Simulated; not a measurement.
# Li3Cu2Co4, PBE: a self-consistent calculation at fixed positions

Program: an electronic-structure code (development build), plane waves with its own PAW datasets. The cell is a known structure type with other elements put in, at an estimated volume. It was generated, and needn't be a real material.

## Input

Lengths are in Å, energies in eV and positions fractional. Keys for the starting density, mixing and convergence are left out.

```yaml
crystal:
  lattice:
    - [0.0, 2.91909115, 0.0]
    - [5.22557165, -1.45954558, 0.0]
    - [-1.51545824, 1.45954558, -6.66577227]
  atoms:
    - { symbol: Li, position: [0.0, 0.5, 0.5] }
    - { symbol: Li, position: [0.362, 0.592, 0.868] }
    - { symbol: Li, position: [0.638, 0.408, 0.132] }
    - { symbol: Cu, position: [0.1609, 0.0489, 0.7271], spin: 1.0 }
    - { symbol: Cu, position: [0.8391, 0.9511, 0.2729], spin: 1.0 }
    - { symbol: Co, position: [0.5671, 0.79, 0.6558], spin: 3.0 }
    - { symbol: Co, position: [0.4329, 0.21, 0.3442], spin: 3.0 }
    - { symbol: Co, position: [0.2564, 0.6917, 0.1789], spin: 3.0 }
    - { symbol: Co, position: [0.7436, 0.3083, 0.8211], spin: 3.0 }
kpoints:
  mp_grid: { grid: [6, 4, 3], shift: [0.0, 0.0, 0.0] }
magnetization:
  spin_polarized: true
scf:
  occupations: { method: methfessel_paxton, width: 0.0387 }
hamiltonian:
  pseudopotentials: { kind: paw }
  xc: pbe
basis:
  ecutwfc: 420
```

## Result

- Free energy: -34352.6746 eV per cell, -3816.9638 eV per atom (its zero depends on the PAW datasets)
- Energy extrapolated to zero smearing: -34352.6745 eV per cell
- Valence electrons: 115
- k-points at the start of the run: 38
- Spin: collinear
- Total spin moment of the cell: about 6.1 μB

Electrons near each atom are the smooth valence density's integral over a sphere (radii in Å: Li 1.40, Cu 1.40, Co 1.39). The spheres may overlap, only waves up to 11 Å⁻¹ are summed, and the values aren't ionic charges. The spin moments are the program's own, from other spheres that don't overlap.

| Atom | Electrons | Spin moment, μB |
|---|---|---|
| Li 1 | 3.60 | -0.01 |
| Li 2 | 4.48 | -0.01 |
| Li 3 | 4.48 | -0.01 |
| Cu 4 | 20.28 | 0.33 |
| Cu 5 | 20.28 | 0.33 |
| Co 6 | 17.37 | 1.37 |
| Co 7 | 17.37 | 1.37 |
| Co 8 | 17.34 | 1.32 |
| Co 9 | 17.34 | 1.32 |

Long-wave Fourier components of the smooth valence density, as its integral over the cell times exp(-iG·r), in electrons:

| h k l | d, Å | Re | Im |
|---|---|---|---|
| 0 0 1 | 6.666 | -8.15 | 0.00 |
| 0 1 0 | 5.096 | 22.8 | 0.00 |
| 0 1 -1 | 4.566 | -22.8 | 0.00 |
| 0 1 1 | 3.674 | -3.94 | 0.00 |
| 0 0 2 | 3.333 | -54.1 | 0.00 |
| 0 1 -2 | 3.124 | -62.4 | 0.00 |
| 1 -1 1 | 2.780 | -8.65 | 0.00 |
| 1 0 0 | 2.780 | -8.65 | 0.00 |
| 1 0 1 | 2.713 | 1.89 | 0.00 |
| 1 -1 0 | 2.713 | 1.90 | 0.00 |
| 0 2 -1 | 2.578 | 5.51 | 0.00 |
| 0 2 0 | 2.548 | -12.2 | 0.00 |
| 0 1 2 | 2.543 | 10.2 | 0.00 |
| 1 0 -1 | 2.441 | 9.91 | 0.00 |

This state isn't known to be the ground state.
